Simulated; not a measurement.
# Fe4Ta4Si8, r2SCAN: a self-consistent calculation at fixed positions

Program: an electronic-structure code (development build), plane waves with its own PAW datasets. The cell is a known structure type with other elements put in, at an estimated volume. It was generated, and needn't be a real material.

## Input

Lengths are in Å, energies in eV and positions fractional. Keys for the starting density, mixing and convergence are left out.

```yaml
crystal:
  lattice:
    - [6.89928368, 0.0, 0.0]
    - [0.0, 3.54500489, 0.0]
    - [0.0, 0.0, 9.3319068]
  atoms:
    - { symbol: Fe, position: [0.008, 0.25, 0.618] }
    - { symbol: Fe, position: [0.492, 0.75, 0.118] }
    - { symbol: Fe, position: [0.508, 0.25, 0.882] }
    - { symbol: Fe, position: [0.992, 0.75, 0.382] }
    - { symbol: Ta, position: [0.135, 0.25, 0.13] }
    - { symbol: Ta, position: [0.365, 0.75, 0.63] }
    - { symbol: Ta, position: [0.635, 0.25, 0.37] }
    - { symbol: Ta, position: [0.865, 0.75, 0.87] }
    - { symbol: Si, position: [0.175, 0.25, 0.84] }
    - { symbol: Si, position: [0.325, 0.75, 0.34] }
    - { symbol: Si, position: [0.675, 0.25, 0.66] }
    - { symbol: Si, position: [0.825, 0.75, 0.16] }
    - { symbol: Si, position: [0.242, 0.25, 0.404] }
    - { symbol: Si, position: [0.258, 0.75, 0.904] }
    - { symbol: Si, position: [0.742, 0.25, 0.096] }
    - { symbol: Si, position: [0.758, 0.75, 0.596] }
kpoints:
  mp_grid: { grid: [3, 5, 2], shift: [0.0, 0.5, 0.5] }
magnetization:
  spin_polarized: false
scf:
  occupations: { method: fermi_dirac, width: 0.0167 }
  lower_state_search: "off"
hamiltonian:
  pseudopotentials: { kind: paw }
  xc: r2scan
basis:
  ecutwfc: 500
```

## Result

- Free energy: -62821.9109 eV per cell, -3926.3694 eV per atom (its zero depends on the PAW datasets)
- Energy extrapolated to zero smearing: -62821.9031 eV per cell
- Valence electrons: 148
- k-points at the start of the run: 6
- Spin: not polarised

Electrons near each atom are the smooth valence density's integral over a sphere (radii in Å: Fe 1.40, Ta 1.40, Si 1.40). The spheres may overlap, only waves up to 11 Å⁻¹ are summed, and the values aren't ionic charges.

| Atom | Electrons |
|---|---|
| Fe 1 | 15.93 |
| Fe 2 | 15.93 |
| Fe 3 | 15.93 |
| Fe 4 | 15.93 |
| Ta 5 | 11.04 |
| Ta 6 | 11.04 |
| Ta 7 | 11.04 |
| Ta 8 | 11.04 |
| Si 9 | 4.57 |
| Si 10 | 4.57 |
| Si 11 | 4.57 |
| Si 12 | 4.57 |
| Si 13 | 4.51 |
| Si 14 | 4.51 |
| Si 15 | 4.51 |
| Si 16 | 4.51 |

Long-wave Fourier components of the smooth valence density, as its integral over the cell times exp(-iG·r), in electrons:

| h k l | d, Å | Re | Im |
|---|---|---|---|
| 1 0 1 | 5.548 | -21.4 | 0.00 |
| 1 0 -1 | 5.548 | -21.4 | 0.00 |
| 0 0 2 | 4.666 | 1.69 | 0.00 |
| 1 0 2 | 3.865 | -14.3 | 0.00 |
| 1 0 -2 | 3.865 | 14.3 | 0.00 |
| 2 0 0 | 3.450 | 35.7 | 0.00 |
| 0 1 1 | 3.314 | 13.2 | 0.00 |
| 0 1 -1 | 3.314 | -13.2 | 0.00 |
| 2 0 1 | 3.236 | -13.7 | 0.00 |
| 2 0 -1 | 3.236 | 13.7 | 0.00 |
| 1 1 1 | 2.987 | -10.1 | 0.00 |
| 1 1 -1 | 2.987 | -10.1 | 0.00 |
| 1 -1 1 | 2.987 | 10.1 | 0.00 |
| 1 -1 -1 | 2.987 | 10.1 | 0.00 |

This state isn't known to be the ground state.
